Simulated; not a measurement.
# Pd4Sb4Se4, r2SCAN: a self-consistent calculation at fixed positions

Program: an electronic-structure code (development build), plane waves with its own PAW datasets. The cell is strained, with displaced atoms. It was generated, and needn't be a real material.

## Input

Lengths are in Å, energies in eV and positions fractional. Keys for the starting density, mixing and convergence are left out.

```yaml
crystal:
  lattice:
    - [6.385683, 0.004899, -0.101472]
    - [0.004899, 6.240766, -0.047757]
    - [-0.101472, -0.047757, 6.542461]
  atoms:
    - { symbol: Pd, position: [0.006637, 0.977793, 0.966785] }
    - { symbol: Pd, position: [0.498228, 0.009219, 0.492669] }
    - { symbol: Pd, position: [0.542935, 0.526114, 0.034328] }
    - { symbol: Pd, position: [0.999725, 0.490945, 0.549825] }
    - { symbol: Sb, position: [0.60943, 0.619813, 0.615502] }
    - { symbol: Sb, position: [0.889991, 0.337506, 0.117823] }
    - { symbol: Sb, position: [0.101916, 0.864485, 0.350167] }
    - { symbol: Sb, position: [0.40682, 0.143846, 0.872697] }
    - { symbol: Se, position: [0.373913, 0.337702, 0.37327] }
    - { symbol: Se, position: [0.133561, 0.611676, 0.885966] }
    - { symbol: Se, position: [0.888746, 0.11199, 0.590555] }
    - { symbol: Se, position: [0.636756, 0.875969, 0.080978] }
kpoints:
  mp_grid: { grid: [3, 3, 3], shift: [0.0, 0.0, 0.5] }
magnetization:
  spin_polarized: false
scf:
  occupations: { method: fermi_dirac, width: 0.0952 }
  lower_state_search: "off"
hamiltonian:
  pseudopotentials: { kind: paw }
  xc: r2scan
basis:
  ecutwfc: 500
```

## Result

- Free energy: -75855.4399 eV per cell, -6321.2867 eV per atom (its zero depends on the PAW datasets)
- Energy extrapolated to zero smearing: -75855.3624 eV per cell
- Valence electrons: 196
- k-points at the start of the run: 14
- Spin: not polarised

Electrons near each atom are the smooth valence density's integral over a sphere (radii in Å: Pd 1.40, Sb 1.40, Se 1.40). The spheres may overlap, only waves up to 11 Å⁻¹ are summed, and the values aren't ionic charges.

| Atom | Electrons |
|---|---|
| Pd 1 | 17.46 |
| Pd 2 | 17.44 |
| Pd 3 | 17.49 |
| Pd 4 | 17.37 |
| Sb 5 | 13.00 |
| Sb 6 | 13.05 |
| Sb 7 | 13.03 |
| Sb 8 | 13.04 |
| Se 9 | 15.10 |
| Se 10 | 15.09 |
| Se 11 | 15.10 |
| Se 12 | 15.25 |

Long-wave Fourier components of the smooth valence density, as the integral over the cell of the density times exp(-iG·r), in electrons:

| h k l | d, Å | Re | Im |
|---|---|---|---|
| 0 0 1 | 6.540 | 2.59 | 2.74 |
| 1 0 0 | 6.383 | 1.28 | 4.25 |
| 0 1 0 | 6.240 | 3.05 | -1.74 |
| 1 0 -1 | 4.641 | -0.69 | -3.57 |
| 0 1 -1 | 4.549 | 1.25 | 13.7 |
| 1 0 1 | 4.498 | -0.50 | 11.0 |
| 0 1 1 | 4.481 | -3.95 | 8.80 |
| 1 1 0 | 4.465 | -1.51 | 5.40 |
| 1 -1 0 | 4.460 | 3.15 | 2.25 |
| 1 1 -1 | 3.745 | 20.3 | 3.01 |
| 1 -1 -1 | 3.704 | 20.5 | 8.31 |
| 1 -1 1 | 3.665 | 14.8 | -6.24 |
| 1 1 1 | 3.633 | 18.2 | -5.32 |
| 0 0 2 | 3.270 | 56.0 | -4.04 |

This state isn't known to be the ground state.
